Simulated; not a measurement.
# Li2Hg2TlSe2Co2, PBEsol: a self-consistent calculation at fixed positions

Program: an electronic-structure code (development build), plane waves with its own PAW datasets. The cell is a stack of two films. It was generated, and needn't be a real material.

## Input

Lengths are in Å, energies in eV and positions fractional. Keys for the starting density, mixing and convergence are left out.

```yaml
crystal:
  lattice:
    - [3.510071, -0.000353, -0.000381]
    - [0.000421, -4.17568, -0.004943]
    - [-0.001233, 0.013407, 11.325486]
  atoms:
    - { symbol: Li, position: [0.001936, 0.105573, 0.110911] }
    - { symbol: Li, position: [0.960586, 0.61186, 0.301191] }
    - { symbol: Hg, position: [0.499351, 0.561809, 0.113985] }
    - { symbol: Hg, position: [0.502641, 0.073183, 0.310325] }
    - { symbol: Tl, position: [0.019249, 0.799459, 0.916032] }
    - { symbol: Se, position: [0.023667, 0.771248, 0.508142] }
    - { symbol: Se, position: [0.516041, 0.239661, 0.758768] }
    - { symbol: Co, position: [0.007578, 0.32573, 0.638975], spin: 3.0 }
    - { symbol: Co, position: [0.52047, 0.777599, 0.639228], spin: -3.0 }
kpoints:
  mp_grid: { grid: [5, 4, 2], shift: [0.0, 0.5, 0.5] }
magnetization:
  spin_polarized: true
scf:
  occupations: { method: gaussian, width: 0.0181 }
hamiltonian:
  pseudopotentials: { kind: paw }
  xc: pbesol
basis:
  ecutwfc: 420
```

## Result

- Free energy: -60073.1249 eV per cell, -6674.7917 eV per atom (its zero depends on the PAW datasets)
- Energy extrapolated to zero smearing: -60073.1245 eV per cell
- Valence electrons: 125
- k-points at the start of the run: 20
- Spin: collinear
- Total spin moment of the cell: about -2.4 μB

Electrons near each atom are the smooth valence density's integral over a sphere (radii in Å: Li 1.40, Hg 1.40, Tl 1.40, Se 1.40, Co 1.39). The spheres may overlap, only waves up to 11 Å⁻¹ are summed, and the values aren't ionic charges. The spin moments are the program's own, from other spheres that don't overlap.

| Atom | Electrons | Spin moment, μB |
|---|---|---|
| Li 1 | 2.94 | 0.00 |
| Li 2 | 3.03 | -0.01 |
| Hg 3 | 18.68 | -0.01 |
| Hg 4 | 18.63 | -0.01 |
| Tl 5 | 11.27 | -0.01 |
| Se 6 | 15.21 | -0.04 |
| Se 7 | 15.30 | -0.03 |
| Co 8 | 16.91 | -0.96 |
| Co 9 | 16.86 | -1.11 |

Long-wave Fourier components of the smooth valence density, as its integral over the cell times exp(-iG·r), in electrons:

| h k l | d, Å | Re | Im |
|---|---|---|---|
| 0 0 1 | 11.325 | -16.6 | 12.8 |
| 0 0 2 | 5.663 | -11.9 | -27.3 |
| 0 1 0 | 4.176 | 0.77 | 9.02 |
| 0 1 -1 | 3.921 | -15.0 | 2.22 |
| 0 1 1 | 3.915 | -5.67 | -5.23 |
| 0 0 3 | 3.775 | 15.8 | 5.30 |
| 1 0 0 | 3.510 | -16.1 | 0.23 |
| 0 1 -2 | 3.365 | -11.2 | 6.00 |
| 0 1 2 | 3.357 | -1.89 | 54.4 |
| 1 0 -1 | 3.353 | -9.09 | -11.5 |
| 1 0 1 | 3.353 | -10.7 | 11.5 |
| 1 0 -2 | 2.984 | 29.9 | -10.3 |
| 1 0 2 | 2.983 | 31.8 | 2.76 |
| 0 0 4 | 2.831 | -17.6 | -7.75 |

This state isn't known to be the ground state.
